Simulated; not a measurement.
# Se2Pt3Cs, HSE06: a self-consistent calculation at fixed positions

Program: an electronic-structure code (development build), plane waves with its own PAW datasets. The cell is a known structure type with other elements put in, at an estimated volume, with no exact symmetry. It was generated, and needn't be a real material.

## Input

Lengths are in Å, energies in eV and positions fractional. Keys for the starting density, mixing and convergence are left out.

```yaml
crystal:
  lattice:
    - [6.07923106, 0.00025629, 0.00142295]
    - [-3.03939387, 5.26518765, -0.00107859]
    - [0.00116765, -0.00034733, 4.98673535]
  atoms:
    - { symbol: Se, position: [0.658625, 0.330651, 0.327451] }
    - { symbol: Se, position: [0.352627, 0.679165, 0.714206] }
    - { symbol: Pt, position: [0.494653, 0.987134, 0.994585] }
    - { symbol: Pt, position: [0.97836, 0.489737, 0.988642] }
    - { symbol: Pt, position: [0.478046, 0.484611, 0.997625] }
    - { symbol: Cs, position: [0.965686, 0.98213, 0.513675] }
kpoints:
  mp_grid: { grid: [2, 2, 2], shift: [0, 0, 0] }
magnetization:
  spin_polarized: false
scf:
  occupations: { method: cold, width: 0.0139 }
hamiltonian:
  pseudopotentials: { kind: paw }
  xc: hse06
basis:
  ecutwfc: 420
```

## Result

The hybrid ran on the mesh above. Its free energy and density were then corrected to a 4×4×4 mesh, by adding the change that a PBE run showed between the two meshes.

- Free energy: -54193.0961 eV per cell, -9032.1827 eV per atom (its zero depends on the PAW datasets)
- Valence electrons: 95
- k-points at the start of the run: 8
- Spin: not polarised

Electrons near each atom are the smooth valence density's integral over a sphere (radii in Å: Se 1.40, Pt 1.40, Cs 1.40). The spheres may overlap, only waves up to 11 Å⁻¹ are summed, and the values aren't ionic charges.

| Atom | Electrons |
|---|---|
| Se 1 | 15.29 |
| Se 2 | 15.87 |
| Pt 3 | 17.17 |
| Pt 4 | 16.96 |
| Pt 5 | 17.10 |
| Cs 6 | 6.71 |

Long-wave Fourier components of the smooth valence density, as its integral over the cell times exp(-iG·r), in electrons:

| h k l | d, Å | Re | Im |
|---|---|---|---|
| 0 1 0 | 5.265 | -21.8 | -0.15 |
| 1 0 0 | 5.265 | -25.1 | 1.34 |
| 1 -1 0 | 5.265 | -22.0 | 0.94 |
| 0 0 1 | 4.987 | 29.3 | 3.50 |
| 1 -1 1 | 3.621 | -32.3 | 1.22 |
| 1 0 1 | 3.621 | 6.20 | -4.61 |
| 0 1 -1 | 3.621 | 7.18 | 1.24 |
| 0 1 1 | 3.620 | -32.4 | 0.90 |
| 1 0 -1 | 3.620 | -30.0 | -3.25 |
| 1 -1 -1 | 3.620 | 7.08 | 3.62 |
| 1 1 0 | 3.040 | 13.4 | -1.39 |
| 1 -2 0 | 3.040 | 13.9 | 2.65 |
| 2 -1 0 | 3.040 | 13.9 | -4.31 |
| 0 2 0 | 2.633 | 18.8 | 5.76 |

This state isn't known to be the ground state.
